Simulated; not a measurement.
# Ti2Ca4O6Cl2, r2SCAN: a self-consistent calculation at fixed positions

Program: an electronic-structure code (development build), plane waves with its own PAW datasets. The cell is a known structure type with other elements put in, at an estimated volume. It was generated, and needn't be a real material.

## Input

Lengths are in Å, energies in eV and positions fractional. Keys for the starting density, mixing and convergence are left out.

```yaml
crystal:
  lattice:
    - [3.91157203, 0.0, 0.0]
    - [0.0, 3.91157203, 0.0]
    - [0.0, 0.0, 13.87550878]
  atoms:
    - { symbol: Ti, position: [0.25, 0.25, 0.2907] }
    - { symbol: Ti, position: [0.75, 0.75, 0.7093] }
    - { symbol: Ca, position: [0.25, 0.25, 0.841] }
    - { symbol: Ca, position: [0.75, 0.75, 0.159] }
    - { symbol: O, position: [0.75, 0.25, 0.2637] }
    - { symbol: O, position: [0.25, 0.75, 0.2637] }
    - { symbol: O, position: [0.25, 0.75, 0.7363] }
    - { symbol: O, position: [0.75, 0.25, 0.7363] }
    - { symbol: Cl, position: [0.25, 0.25, 0.0736] }
    - { symbol: Cl, position: [0.75, 0.75, 0.9264] }
    - { symbol: O, position: [0.25, 0.25, 0.4265] }
    - { symbol: O, position: [0.75, 0.75, 0.5735] }
    - { symbol: Ca, position: [0.25, 0.25, 0.5945] }
    - { symbol: Ca, position: [0.75, 0.75, 0.4055] }
kpoints:
  mp_grid: { grid: [5, 5, 2], shift: [0.0, 0.0, 0.0] }
magnetization:
  spin_polarized: false
scf:
  occupations: { method: gaussian, width: 0.0129 }
  lower_state_search: "off"
hamiltonian:
  pseudopotentials: { kind: paw }
  xc: r2scan
basis:
  ecutwfc: 500
```

## Result

- Free energy: -17900.6465 eV per cell, -1278.6176 eV per atom (its zero depends on the PAW datasets)
- Energy extrapolated to zero smearing: -17900.6460 eV per cell
- Valence electrons: 114
- k-points at the start of the run: 12
- Spin: not polarised

Electrons near each atom are the smooth valence density's integral over a sphere (radii in Å: Ti 1.40, Ca 1.40, O 0.95, Cl 1.28). The spheres may overlap, only waves up to 11 Å⁻¹ are summed, and the values aren't ionic charges.

| Atom | Electrons |
|---|---|
| Ti 1 | 11.84 |
| Ti 2 | 11.84 |
| Ca 3 | 8.45 |
| Ca 4 | 8.45 |
| O 5 | 5.77 |
| O 6 | 5.77 |
| O 7 | 5.77 |
| O 8 | 5.77 |
| Cl 9 | 6.26 |
| Cl 10 | 6.26 |
| O 11 | 5.69 |
| O 12 | 5.69 |
| Ca 13 | 8.40 |
| Ca 14 | 8.40 |

Long-wave Fourier components of the smooth valence density, as its integral over the cell times exp(-iG·r), in electrons:

| h k l | d, Å | Re | Im |
|---|---|---|---|
| 0 0 1 | 13.876 | -11.9 | 0.00 |
| 0 0 2 | 6.938 | -27.6 | 0.00 |
| 0 0 3 | 4.625 | 6.95 | 0.00 |
| 0 1 1 | 3.765 | -6.42 | 0.00 |
| 0 1 -1 | 3.765 | 6.42 | 0.00 |
| 1 0 1 | 3.765 | -6.42 | 0.00 |
| 1 0 -1 | 3.765 | 6.42 | 0.00 |
| 0 0 4 | 3.469 | 4.88 | 0.00 |
| 0 1 2 | 3.407 | 8.73 | 0.00 |
| 0 1 -2 | 3.407 | -8.73 | 0.00 |
| 1 0 2 | 3.407 | 8.73 | 0.00 |
| 1 0 -2 | 3.407 | -8.73 | 0.00 |
| 0 1 3 | 2.987 | 6.94 | 0.00 |
| 0 1 -3 | 2.987 | -6.94 | 0.00 |

This state isn't known to be the ground state.
